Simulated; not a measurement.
# Ru2SrTe2, PBEsol with spin-orbit coupling: a self-consistent calculation at fixed positions

Program: an electronic-structure code (development build), plane waves with its own PAW datasets. The cell is a known structure type with other elements put in, then strained and with its atoms displaced. It was generated, and needn't be a real material.

## Input

Lengths are in Å, energies in eV and positions fractional. Keys for the starting density, mixing and convergence are left out.

```yaml
crystal:
  lattice:
    - [-0.025786, 4.650343, -0.005142]
    - [4.375842, -0.025786, 0.018328]
    - [2.152887, 2.318491, -5.475967]
  atoms:
    - { symbol: Ru, position: [0.757699, 0.273901, 0.478102], spin: 2, spin_axis: [0.34042, 0.3666, -0.86586] }
    - { symbol: Ru, position: [0.260905, 0.728882, 0.494431], spin: 2, spin_axis: [0.34042, 0.3666, -0.86586] }
    - { symbol: Sr, position: [0.002928, 0.018447, 0.000239] }
    - { symbol: Te, position: [0.354247, 0.355963, 0.253048] }
    - { symbol: Te, position: [0.603346, 0.641675, 0.765134] }
kpoints:
  mp_grid: { grid: [4, 5, 4], shift: [0.5, 0.0, 0.0] }
magnetization:
  noncollinear: true
  spin_orbit: true
scf:
  occupations: { method: cold, width: 0.0807 }
hamiltonian:
  pseudopotentials: { kind: paw_fr }
  xc: pbesol
basis:
  ecutwfc: 420
```

## Result

- Free energy: -28937.8329 eV per cell, -5787.5666 eV per atom (its zero depends on the PAW datasets)
- Energy extrapolated to zero smearing: -28937.8324 eV per cell
- Valence electrons: 74
- k-points at the start of the run: 80
- Spin: spinor wavefunctions, with every site's spin moment under 0.01 μB

Electrons near each atom are the smooth valence density's integral over a sphere (radii in Å: Ru 1.40, Sr 1.40, Te 1.40). The spheres may overlap, only waves up to 11 Å⁻¹ are summed, and the values aren't ionic charges.

| Atom | Electrons |
|---|---|
| Ru 1 | 15.14 |
| Ru 2 | 15.17 |
| Sr 3 | 8.06 |
| Te 4 | 14.44 |
| Te 5 | 14.30 |

Long-wave Fourier components of the smooth valence density, as its integral over the cell times exp(-iG·r), in electrons:

| h k l | d, Å | Re | Im |
|---|---|---|---|
| 0 0 1 | 5.482 | -18.7 | -2.44 |
| 1 0 1 | 4.284 | -9.40 | -1.44 |
| 1 0 0 | 4.278 | -10.5 | -2.34 |
| 0 1 0 | 4.075 | -11.7 | -0.79 |
| 0 1 1 | 4.053 | -10.3 | 0.35 |
| 1 -1 0 | 3.205 | 4.11 | 4.00 |
| 1 1 1 | 3.169 | 3.85 | 0.57 |
| 1 0 2 | 2.877 | 14.0 | -0.13 |
| 1 0 -1 | 2.870 | 15.5 | 2.35 |
| 0 1 -1 | 2.817 | 21.0 | 0.06 |
| 0 1 2 | 2.794 | 13.2 | -1.67 |
| 1 -1 1 | 2.776 | 20.4 | 0.94 |
| 1 -1 -1 | 2.758 | 24.3 | -1.56 |
| 1 1 0 | 2.749 | 19.7 | -2.02 |

This state isn't known to be the ground state.
